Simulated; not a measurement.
# S8Ba4Cd4, a composed functional: a self-consistent calculation at fixed positions

Program: an electronic-structure code (development build), plane waves with its own PAW datasets. The cell is strained, with displaced atoms. It was generated, and needn't be a real material. It carries a charge of -2 e.

## Input

Lengths are in Å, energies in eV and positions fractional. Keys for the starting density, mixing and convergence are left out.

```yaml
crystal:
  lattice:
    - [6.985572, 0.062576, 0.036917]
    - [0.035827, 4.219855, -0.039871]
    - [0.070601, -0.133181, 13.595094]
  atoms:
    - { symbol: S, position: [0.401279, 0.211812, 0.264906] }
    - { symbol: S, position: [0.111051, 0.692212, 0.746759] }
    - { symbol: S, position: [0.900395, 0.296008, 0.236012] }
    - { symbol: S, position: [0.628368, 0.756131, 0.739129] }
    - { symbol: Ba, position: [0.122075, 0.731743, 0.370039] }
    - { symbol: Ba, position: [0.386363, 0.224094, 0.869196] }
    - { symbol: Ba, position: [0.651308, 0.73135, 0.127797] }
    - { symbol: Ba, position: [0.883063, 0.273254, 0.640247] }
    - { symbol: S, position: [0.261332, 0.689077, 0.029083] }
    - { symbol: S, position: [0.285804, 0.23526, 0.517399] }
    - { symbol: S, position: [0.762679, 0.668515, 0.483724] }
    - { symbol: S, position: [0.77957, 0.260764, 0.966861] }
    - { symbol: Cd, position: [0.131929, 0.252512, 0.10461] }
    - { symbol: Cd, position: [0.371046, 0.81284, 0.593589] }
    - { symbol: Cd, position: [0.622805, 0.28089, 0.389713] }
    - { symbol: Cd, position: [0.882067, 0.714568, 0.898819] }
kpoints:
  mp_grid: { grid: [3, 4, 2], shift: [0.5, 0.5, 0.5] }
magnetization:
  spin_polarized: false
scf:
  occupations: { method: fermi_dirac, width: 0.0175 }
  lower_state_search: "off"
hamiltonian:
  pseudopotentials: { kind: paw }
  xc: { exchange: { slater: 0.23, pbe: 0.77 }, correlation: pbesol }
total_charge: -2
basis:
  ecutwfc: 420
```

## Result

- Free energy: -63649.7942 eV per cell, -3978.1121 eV per atom (its zero depends on the PAW datasets)
- Energy extrapolated to zero smearing: -63649.7891 eV per cell
- Valence electrons: 170
- k-points at the start of the run: 12
- Spin: not polarised

Electrons near each atom are the smooth valence density's integral over a sphere (radii in Å: S 1.32, Ba 1.40, Cd 1.40). The spheres may overlap, only waves up to 11 Å⁻¹ are summed, and the values aren't ionic charges.

| Atom | Electrons |
|---|---|
| S 1 | 5.43 |
| S 2 | 5.39 |
| S 3 | 5.45 |
| S 4 | 5.37 |
| Ba 5 | 7.45 |
| Ba 6 | 7.43 |
| Ba 7 | 7.46 |
| Ba 8 | 7.50 |
| S 9 | 5.46 |
| S 10 | 5.59 |
| S 11 | 5.49 |
| S 12 | 5.52 |
| Cd 13 | 18.94 |
| Cd 14 | 18.99 |
| Cd 15 | 18.97 |
| Cd 16 | 18.96 |

Long-wave Fourier components of the smooth valence density, as the integral over the cell of the density times exp(-iG·r), in electrons:

| h k l | d, Å | Re | Im |
|---|---|---|---|
| 0 0 1 | 13.593 | -0.29 | -1.22 |
| 1 0 0 | 6.984 | 1.34 | -0.07 |
| 0 0 2 | 6.796 | 16.5 | 0.25 |
| 1 0 1 | 6.240 | 27.5 | 3.52 |
| 1 0 -1 | 6.185 | 29.6 | 0.19 |
| 1 0 2 | 4.897 | -33.2 | -4.91 |
| 1 0 -2 | 4.845 | 30.5 | -1.40 |
| 0 0 3 | 4.531 | 0.31 | 1.05 |
| 0 1 0 | 4.219 | -6.89 | -2.00 |
| 0 1 -1 | 4.051 | 29.4 | -4.24 |
| 0 1 1 | 4.007 | -39.1 | 3.08 |
| 1 0 3 | 3.820 | -5.83 | 2.11 |
| 1 0 -3 | 3.783 | -4.76 | 3.46 |
| 1 1 0 | 3.640 | -9.73 | -7.82 |

This state isn't known to be the ground state.
